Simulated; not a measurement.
# S4Br4Sb4, LDA with spin-orbit coupling: a self-consistent calculation at fixed positions

Program: an electronic-structure code (development build), plane waves with its own PAW datasets. The cell matches entry 1535783 of the Crystallography Open Database, at 1.001 times its volume per atom.

## Input

Lengths are in Å, energies in eV and positions fractional. Keys for the starting density, mixing and convergence are left out.

```yaml
crystal:
  lattice:
    - [8.201902, 0.0, 0.0]
    - [0.0, 9.70225, 0.0]
    - [0.0, 0.0, 3.950916]
  atoms:
    - { symbol: S, position: [0.825, 0.08, 0.25] }
    - { symbol: S, position: [0.175, 0.92, 0.75] }
    - { symbol: S, position: [0.325, 0.42, 0.25] }
    - { symbol: S, position: [0.675, 0.58, 0.75] }
    - { symbol: Br, position: [0.515, 0.835, 0.25] }
    - { symbol: Br, position: [0.485, 0.165, 0.75] }
    - { symbol: Br, position: [0.015, 0.665, 0.25] }
    - { symbol: Br, position: [0.985, 0.335, 0.75] }
    - { symbol: Sb, position: [0.12, 0.145, 0.25] }
    - { symbol: Sb, position: [0.88, 0.855, 0.75] }
    - { symbol: Sb, position: [0.62, 0.355, 0.25] }
    - { symbol: Sb, position: [0.38, 0.645, 0.75] }
kpoints:
  mp_grid: { grid: [3, 2, 5], shift: [0.0, 0.5, 0.0] }
magnetization:
  noncollinear: true
  spin_orbit: true
scf:
  occupations: { method: fermi_dirac }
hamiltonian:
  pseudopotentials: { kind: paw_fr }
  xc: lda
basis:
  ecutwfc: 420
```

## Result

- Free energy: -39611.0323 eV per cell, -3300.9194 eV per atom (its zero depends on the PAW datasets)
- Energy extrapolated to zero smearing: -39611.0318 eV per cell
- Valence electrons: 112
- k-points at the start of the run: 6
- Spin: spinor wavefunctions, with every site's spin moment under 0.01 μB

Electrons near each atom are the smooth valence density's integral over a sphere (radii in Å: S 1.32, Br 1.40, Sb 1.40). The spheres may overlap, only waves up to 11 Å⁻¹ are summed, and the values aren't ionic charges.

| Atom | Electrons |
|---|---|
| S 1 | 5.15 |
| S 2 | 5.15 |
| S 3 | 5.15 |
| S 4 | 5.15 |
| Br 5 | 5.98 |
| Br 6 | 5.98 |
| Br 7 | 5.98 |
| Br 8 | 5.98 |
| Sb 9 | 12.83 |
| Sb 10 | 12.83 |
| Sb 11 | 12.83 |
| Sb 12 | 12.83 |

Long-wave Fourier components of the smooth valence density, as its integral over the cell times exp(-iG·r), in electrons:

| h k l | d, Å | Re | Im |
|---|---|---|---|
| 1 1 0 | 6.264 | 19.2 | 0.00 |
| 1 -1 0 | 6.264 | 19.2 | 0.00 |
| 0 2 0 | 4.851 | -11.8 | 0.00 |
| 1 2 0 | 4.175 | -18.4 | 0.00 |
| 1 -2 0 | 4.175 | 18.4 | 0.00 |
| 2 0 0 | 4.101 | 10.6 | 0.00 |
| 2 1 0 | 3.777 | -24.3 | 0.00 |
| 2 -1 0 | 3.777 | 24.3 | 0.00 |
| 0 1 1 | 3.659 | -25.2 | 0.00 |
| 0 1 -1 | 3.659 | 25.2 | 0.00 |
| 1 1 1 | 3.342 | -5.90 | 0.00 |
| 1 1 -1 | 3.342 | 5.90 | 0.00 |
| 1 -1 1 | 3.342 | -5.90 | 0.00 |
| 1 -1 -1 | 3.342 | 5.90 | 0.00 |

This state isn't known to be the ground state.
